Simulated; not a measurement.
# Mo, ωPBEh: a self-consistent calculation at fixed positions

Program: an electronic-structure code (development build), plane waves with its own PAW datasets. The cell matches entry 1534907 of the Crystallography Open Database, at 1.000 times its volume per atom.

## Input

Lengths are in Å, energies in eV and positions fractional. Keys for the starting density, mixing and convergence are left out.

```yaml
crystal:
  lattice:
    - [0.0, 2.01515371, 2.01515371]
    - [2.01515371, 0.0, 2.01515371]
    - [2.01515371, 2.01515371, 0.0]
  atoms:
    - { symbol: Mo, position: [0.0, 0.0, 0.0], spin: 2.0 }
kpoints:
  mp_grid: { grid: [5, 5, 5], shift: [0, 0, 0] }
magnetization:
  spin_polarized: true
scf:
  occupations: { method: fermi_dirac }
hamiltonian:
  pseudopotentials: { kind: paw }
  xc: wpbeh
basis:
  ecutwfc: 420
```

## Result

The hybrid ran on the mesh above. Its free energy and density were then corrected to a 8×8×8 mesh, by adding the change that a PBE run showed between the two meshes.

- Free energy: -4955.6735 eV per cell, -4955.6735 eV per atom (its zero depends on the PAW datasets)
- Valence electrons: 14
- k-points at the start of the run: 10
- Spin: collinear, with every site's spin moment under 0.01 μB

Electrons near each atom are the smooth valence density's integral over a sphere (radii in Å: Mo 1.40). The spheres may overlap, only waves up to 11 Å⁻¹ are summed, and the values aren't ionic charges.

| Atom | Electrons |
|---|---|
| Mo 1 | 12.72 |

Long-wave Fourier components of the smooth valence density, as its integral over the cell times exp(-iG·r), in electrons:

| h k l | d, Å | Re | Im |
|---|---|---|---|
| 0 0 1 | 2.327 | 5.51 | 0.00 |
| 0 1 0 | 2.327 | 5.51 | 0.00 |
| 1 0 0 | 2.327 | 5.51 | 0.00 |
| 1 1 1 | 2.327 | 5.51 | 0.00 |
| 0 1 1 | 2.015 | 4.32 | 0.00 |
| 1 0 1 | 2.015 | 4.32 | 0.00 |
| 1 1 0 | 2.015 | 4.32 | 0.00 |
| 0 1 -1 | 1.425 | 1.93 | 0.00 |
| 1 0 -1 | 1.425 | 1.93 | 0.00 |
| 1 1 2 | 1.425 | 1.93 | 0.00 |
| 1 -1 0 | 1.425 | 1.93 | 0.00 |
| 1 2 1 | 1.425 | 1.93 | 0.00 |
| 2 1 1 | 1.425 | 1.93 | 0.00 |
| 0 1 2 | 1.215 | 0.93 | 0.00 |

This state isn't known to be the ground state.
